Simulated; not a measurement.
# Cd8Eu4, r2SCAN: a self-consistent calculation at fixed positions

Program: an electronic-structure code (development build), plane waves with its own PAW datasets. The cell is a known structure type with other elements put in, at an estimated volume. It was generated, and needn't be a real material.

## Input

Lengths are in Å, energies in eV and positions fractional. Keys for the starting density, mixing and convergence are left out.

```yaml
crystal:
  lattice:
    - [3.178032, 5.504512, 0.0]
    - [-3.178032, 5.504512, 0.0]
    - [0.0, 0.0, 10.306492]
  atoms:
    - { symbol: Cd, position: [0.829, 0.829, 0.25] }
    - { symbol: Cd, position: [0.171, 0.658, 0.75] }
    - { symbol: Cd, position: [0.342, 0.829, 0.25] }
    - { symbol: Cd, position: [0.171, 0.171, 0.75] }
    - { symbol: Cd, position: [0.829, 0.342, 0.25] }
    - { symbol: Cd, position: [0.658, 0.171, 0.75] }
    - { symbol: Eu, position: [0.3333, 0.3334, 0.057] }
    - { symbol: Eu, position: [0.6666, 0.6667, 0.557] }
    - { symbol: Eu, position: [0.3333, 0.3334, 0.443] }
    - { symbol: Eu, position: [0.6667, 0.6667, 0.943] }
    - { symbol: Cd, position: [0.0, 0.0, 0.0] }
    - { symbol: Cd, position: [0.0, 0.0, 0.5] }
kpoints:
  mp_grid: { grid: [3, 3, 2], shift: [0.0, 0.0, 0.0] }
magnetization:
  spin_polarized: false
scf:
  occupations: { method: gaussian, width: 0.0137 }
  lower_state_search: standard
hamiltonian:
  pseudopotentials: { kind: paw }
  xc: r2scan
basis:
  ecutwfc: 500
```

## Result

- Free energy: -101239.0620 eV per cell, -8436.5885 eV per atom (its zero depends on the PAW datasets)
- Valence electrons: 228
- Spin: not polarised

Electrons near each atom are the smooth valence density's integral over a sphere (radii in Å: Cd 1.40, Eu 1.40). The spheres may overlap, only waves up to 11 Å⁻¹ are summed, and the values aren't ionic charges.

| Atom | Electrons |
|---|---|
| Cd 1 | 18.67 |
| Cd 2 | 18.67 |
| Cd 3 | 18.67 |
| Cd 4 | 18.67 |
| Cd 5 | 18.67 |
| Cd 6 | 18.67 |
| Eu 7 | 14.62 |
| Eu 8 | 14.62 |
| Eu 9 | 14.62 |
| Eu 10 | 14.62 |
| Cd 11 | 18.66 |
| Cd 12 | 18.66 |

Long-wave Fourier components of the smooth valence density, as the integral over the cell of the density times exp(-iG·r), in electrons:

| h k l | d, Å | Re | Im |
|---|---|---|---|
| 0 1 0 | 5.505 | 21.8 | 0.01 |
| 1 0 0 | 5.505 | 21.8 | 0.00 |
| 1 1 0 | 5.505 | 21.8 | 0.00 |
| 0 0 2 | 5.153 | -28.4 | 0.00 |
| 0 1 1 | 4.855 | 15.4 | 0.01 |
| 0 1 -1 | 4.855 | -15.4 | -0.01 |
| 1 0 1 | 4.855 | 15.4 | 0.00 |
| 1 0 -1 | 4.855 | -15.4 | 0.01 |
| 1 1 1 | 4.855 | -15.4 | 0.00 |
| 1 1 -1 | 4.855 | 15.4 | 0.01 |
| 0 1 2 | 3.762 | 1.20 | 0.01 |
| 0 1 -2 | 3.762 | 1.20 | 0.01 |
| 1 0 2 | 3.762 | 1.19 | 0.00 |
| 1 0 -2 | 3.762 | 1.16 | -0.01 |

This state isn't known to be the ground state. Spin polarisation was switched off, and a magnetic state may lie much lower.
